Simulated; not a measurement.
# As4O6N3K, r2SCAN: a self-consistent calculation at fixed positions

Program: an electronic-structure code (development build), plane waves with its own PAW datasets. The cell is a crystal's, with a point defect. It was generated, and needn't be a real material.

## Input

Lengths are in Å, energies in eV and positions fractional. Keys for the starting density, mixing and convergence are left out.

```yaml
crystal:
  lattice:
    - [5.369801, -0.049684, -0.016017]
    - [-2.727928, 4.64356, -0.01825]
    - [-0.029112, -0.055111, 9.574028]
  atoms:
    - { symbol: As, position: [0.317642, 0.652099, 0.266762] }
    - { symbol: As, position: [0.666389, 0.353461, 0.294326] }
    - { symbol: As, position: [0.311641, 0.674143, 0.736541] }
    - { symbol: As, position: [0.680216, 0.331749, 0.73432] }
    - { symbol: O, position: [0.00795, 0.517145, 0.16662] }
    - { symbol: O, position: [0.47763, 0.977408, 0.182476] }
    - { symbol: "N", position: [0.515212, 0.497009, 0.160563] }
    - { symbol: O, position: [0.525742, 0.029382, 0.822942] }
    - { symbol: O, position: [0.003306, 0.493655, 0.834406] }
    - { symbol: O, position: [0.499178, 0.477468, 0.82401] }
    - { symbol: K, position: [0.008522, 0.995517, 0.994402] }
    - { symbol: "N", position: [0.011744, 0.998479, 0.502251] }
    - { symbol: "N", position: [0.962252, 0.002068, 0.366918] }
    - { symbol: O, position: [0.992974, 0.996192, 0.61325] }
kpoints:
  mp_grid: { grid: [4, 4, 2], shift: [0.5, 0.5, 0.5] }
magnetization:
  spin_polarized: false
scf:
  occupations: { method: gaussian, width: 0.2097 }
  lower_state_search: "off"
hamiltonian:
  pseudopotentials: { kind: paw }
  xc: r2scan
basis:
  ecutwfc: 500
```

## Result

- Free energy: -25557.7691 eV per cell, -1825.5549 eV per atom (its zero depends on the PAW datasets)
- Energy extrapolated to zero smearing: -25557.7601 eV per cell
- Valence electrons: 120
- k-points at the start of the run: 16
- Spin: not polarised

Electrons near each atom are the smooth valence density's integral over a sphere (radii in Å: As 1.40, O 0.95, N 1.02, K 1.40). The spheres may overlap, only waves up to 11 Å⁻¹ are summed, and the values aren't ionic charges.

| Atom | Electrons |
|---|---|
| As 1 | 15.46 |
| As 2 | 14.23 |
| As 3 | 14.87 |
| As 4 | 15.84 |
| O 5 | 5.77 |
| O 6 | 5.76 |
| N 7 | 4.81 |
| O 8 | 5.92 |
| O 9 | 5.89 |
| O 10 | 5.74 |
| K 11 | 7.78 |
| N 12 | 6.48 |
| N 13 | 4.88 |
| O 14 | 6.38 |

Long-wave Fourier components of the smooth valence density, as its integral over the cell times exp(-iG·r), in electrons:

| h k l | d, Å | Re | Im |
|---|---|---|---|
| 0 0 1 | 9.573 | 4.22 | 1.67 |
| 0 0 2 | 4.787 | -52.6 | 4.48 |
| 1 -1 0 | 4.680 | -17.7 | -2.48 |
| 0 1 0 | 4.618 | -15.8 | 0.04 |
| 1 0 0 | 4.605 | -10.7 | -0.13 |
| 1 -1 1 | 4.205 | -4.68 | -1.70 |
| 1 -1 -1 | 4.204 | -6.34 | 2.62 |
| 0 1 -1 | 4.178 | -8.49 | -0.56 |
| 1 0 -1 | 4.168 | -3.13 | -3.32 |
| 0 1 1 | 4.141 | -2.33 | 3.33 |
| 1 0 1 | 4.132 | -5.81 | -1.70 |
| 1 -1 2 | 3.347 | 38.4 | -1.73 |
| 1 -1 -2 | 3.345 | 34.8 | 1.10 |
| 0 1 -2 | 3.343 | 28.5 | 2.81 |

This state isn't known to be the ground state.
